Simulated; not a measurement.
# Mg6La2, PBE +U: a self-consistent calculation at fixed positions

Program: an electronic-structure code (development build), plane waves with its own PAW datasets. The cell is strained, with displaced atoms. It was generated, and needn't be a real material.

## Input

Lengths are in Å, energies in eV and positions fractional. Keys for the starting density, mixing and convergence are left out.

```yaml
crystal:
  lattice:
    - [-3.848741, 7.853054, 4.041358]
    - [3.745855, 0.15916, 3.620152]
    - [3.801825, 3.851474, 0.10319]
  atoms:
    - { symbol: Mg, position: [0.255773, 0.747559, 0.570128] }
    - { symbol: Mg, position: [0.737319, 0.19029, 0.577934] }
    - { symbol: La, position: [0.00567, 0.065861, 0.984798] }
    - { symbol: La, position: [0.504577, 0.524787, 0.983095] }
    - { symbol: Mg, position: [0.136705, 0.390247, 0.211702] }
    - { symbol: Mg, position: [0.622603, 0.807002, 0.310694] }
    - { symbol: Mg, position: [0.361488, 0.149457, 0.762264] }
    - { symbol: Mg, position: [0.883086, 0.647575, 0.737874] }
kpoints:
  mp_grid: { grid: [2, 4, 4], shift: [0.5, 0.0, 0.5] }
magnetization:
  spin_polarized: false
scf:
  occupations: { method: fermi_dirac }
  lower_state_search: "off"
hamiltonian:
  pseudopotentials: { kind: paw }
  xc: pbe
  hubbard:
    projectors: all-electron-ortho-atomic
    sites: [{ species: La, l: f, u_eff: 3.68 }]
basis:
  ecutwfc: 420
```

## Result

- Free energy: -24042.7056 eV per cell, -3005.3382 eV per atom (its zero depends on the PAW datasets)
- Energy extrapolated to zero smearing: -24042.6260 eV per cell
- Valence electrons: 82
- k-points at the start of the run: 16
- Spin: not polarised

Electrons near each atom are the smooth valence density's integral over a sphere (radii in Å: Mg 1.40, La 1.40). The spheres may overlap, only waves up to 11 Å⁻¹ are summed, and the values aren't ionic charges.

| Atom | Electrons |
|---|---|
| Mg 1 | 8.88 |
| Mg 2 | 8.84 |
| La 3 | 8.25 |
| La 4 | 8.25 |
| Mg 5 | 8.94 |
| Mg 6 | 8.94 |
| Mg 7 | 8.92 |
| Mg 8 | 8.93 |

Eigenvalues of the Hubbard occupation matrices (for one spin):

- La 3 4f: 0.00 0.00 0.00 0.00 0.01 0.01 0.01
- La 4 4f: 0.00 0.00 0.00 0.00 0.01 0.01 0.01

Long-wave Fourier components of the smooth valence density, as its integral over the cell times exp(-iG·r), in electrons:

| h k l | d, Å | Re | Im |
|---|---|---|---|
| 1 0 0 | 9.033 | -0.79 | -1.56 |
| 0 1 1 | 4.572 | -2.55 | -2.87 |
| 2 0 0 | 4.516 | -4.65 | -1.67 |
| 1 0 1 | 4.516 | 3.21 | -3.87 |
| 1 1 1 | 4.433 | -6.20 | 1.27 |
| 0 1 0 | 4.323 | -1.14 | 1.39 |
| 0 0 1 | 4.274 | -3.11 | 9.43 |
| 1 -1 0 | 4.188 | 1.73 | 5.46 |
| 2 0 1 | 3.839 | -5.35 | -4.57 |
| 1 -1 -1 | 3.798 | -4.92 | 5.52 |
| 1 1 0 | 3.663 | -5.27 | -0.02 |
| 2 1 1 | 3.570 | 3.44 | -3.22 |
| 1 0 -1 | 3.431 | 3.46 | -4.49 |
| 2 -1 0 | 3.429 | -3.83 | 1.73 |

This state isn't known to be the ground state.
